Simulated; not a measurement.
# CaN, r2SCAN: a self-consistent calculation at fixed positions

Program: an electronic-structure code (development build), plane waves with its own PAW datasets. The system is an isolated atom, molecule or cluster in a periodic box.

## Input

Lengths are in Å, energies in eV and positions fractional. Keys for the starting density, mixing and convergence are left out.

```yaml
crystal:
  lattice:
    - [9.115541, 0.0, 0.0]
    - [0.0, 11.537989, 0.0]
    - [0.0, 0.0, 13.789277]
  atoms:
    - { symbol: Ca, position: [0.863763, 0.972673, 0.373094] }
    - { symbol: "N", position: [0.789343, 0.846221, 0.509411] }
kpoints:
  mp_grid: { grid: [1, 1, 1], shift: [0.0, 0.0, 0.0] }
magnetization:
  spin_polarized: false
scf:
  occupations: { method: cold, width: 0.1125 }
  lower_state_search: "off"
hamiltonian:
  pseudopotentials: { kind: paw }
  xc: r2scan
basis:
  ecutwfc: 500
```

## Result

- Free energy: -2199.5351 eV per cell, -1099.7675 eV per atom (its zero depends on the PAW datasets)
- Energy extrapolated to zero smearing: -2199.5219 eV per cell
- Valence electrons: 15
- k-points at the start of the run: 1
- Spin: not polarised

Electrons near each atom are the smooth valence density's integral over a sphere (radii in Å: Ca 1.40, N 1.02). The spheres may overlap, only waves up to 11 Å⁻¹ are summed, and the values aren't ionic charges.

| Atom | Electrons |
|---|---|
| Ca 1 | 8.33 |
| N 2 | 4.26 |

Long-wave Fourier components of the smooth valence density, as its integral over the cell times exp(-iG·r), in electrons:

| h k l | d, Å | Re | Im |
|---|---|---|---|
| 0 0 1 | 13.789 | -11.8 | -6.10 |
| 0 1 0 | 11.538 | 11.8 | 6.03 |
| 1 0 0 | 9.116 | 6.97 | 11.7 |
| 0 1 1 | 8.849 | -8.15 | -11.3 |
| 0 1 -1 | 8.849 | -9.72 | 0.39 |
| 1 0 1 | 7.604 | -0.84 | -13.3 |
| 1 0 -1 | 7.604 | -9.33 | -5.62 |
| 1 1 0 | 7.153 | 0.89 | 11.0 |
| 1 -1 0 | 7.153 | 11.2 | 7.07 |
| 0 0 2 | 6.895 | 4.90 | 7.60 |
| 1 1 1 | 6.349 | 5.10 | -11.8 |
| 1 1 -1 | 6.349 | -4.22 | -5.48 |
| 1 -1 1 | 6.349 | -5.47 | -9.54 |
| 1 -1 -1 | 6.349 | -12.6 | -1.09 |

This state isn't known to be the ground state.
